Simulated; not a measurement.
# Ti2Zr4, LDA: a self-consistent calculation at fixed positions

Program: an electronic-structure code (development build), plane waves with its own PAW datasets. The cell is a known structure type with other elements put in, at an estimated volume. It was generated, and needn't be a real material.

## Input

Lengths are in Å, energies in eV and positions fractional. Keys for the starting density, mixing and convergence are left out.

```yaml
crystal:
  lattice:
    - [-3.22598213, 3.22598213, 2.82734443]
    - [3.22598213, -3.22598213, 2.82734443]
    - [3.22598213, 3.22598213, -2.82734443]
  atoms:
    - { symbol: Ti, position: [0.25, 0.25, 0.0] }
    - { symbol: Ti, position: [0.75, 0.75, 0.0] }
    - { symbol: Zr, position: [0.6728, 0.1728, 0.8456] }
    - { symbol: Zr, position: [0.1728, 0.3272, 0.5] }
    - { symbol: Zr, position: [0.3272, 0.8272, 0.1544] }
    - { symbol: Zr, position: [0.8272, 0.6728, 0.5] }
kpoints:
  mp_grid: { grid: [4, 4, 4], shift: [0.5, 0.5, 0.5] }
magnetization:
  spin_polarized: false
scf:
  occupations: { method: cold, width: 0.0978 }
  lower_state_search: "off"
hamiltonian:
  pseudopotentials: { kind: paw }
  xc: lda
basis:
  ecutwfc: 420
```

## Result

- Free energy: -21209.1884 eV per cell, -3534.8647 eV per atom (its zero depends on the PAW datasets)
- Energy extrapolated to zero smearing: -21209.1866 eV per cell
- Valence electrons: 72
- k-points at the start of the run: 11
- Spin: not polarised

Electrons near each atom are the smooth valence density's integral over a sphere (radii in Å: Ti 1.40, Zr 1.40). The spheres may overlap, only waves up to 11 Å⁻¹ are summed, and the values aren't ionic charges.

| Atom | Electrons |
|---|---|
| Ti 1 | 11.38 |
| Ti 2 | 11.38 |
| Zr 3 | 10.22 |
| Zr 4 | 10.22 |
| Zr 5 | 10.22 |
| Zr 6 | 10.22 |

Long-wave Fourier components of the smooth valence density, as its integral over the cell times exp(-iG·r), in electrons:

| h k l | d, Å | Re | Im |
|---|---|---|---|
| 0 0 1 | 4.562 | 11.6 | 0.00 |
| 1 -1 0 | 4.562 | 11.6 | 0.00 |
| 1 -1 1 | 3.226 | 0.91 | 0.00 |
| 1 -1 -1 | 3.226 | 0.91 | 0.00 |
| 1 1 -1 | 2.827 | 8.12 | 0.00 |
| 0 1 1 | 2.570 | 14.1 | 0.00 |
| 0 1 -2 | 2.570 | -14.1 | 0.00 |
| 1 0 1 | 2.570 | -14.1 | 0.00 |
| 1 0 -2 | 2.570 | 14.1 | 0.00 |
| 1 -2 0 | 2.570 | -14.1 | 0.00 |
| 1 -2 1 | 2.570 | 14.1 | 0.00 |
| 2 -1 0 | 2.570 | 14.1 | 0.00 |
| 2 -1 -1 | 2.570 | -14.1 | 0.00 |
| 0 2 -1 | 2.403 | -15.6 | 0.00 |

This state isn't known to be the ground state.
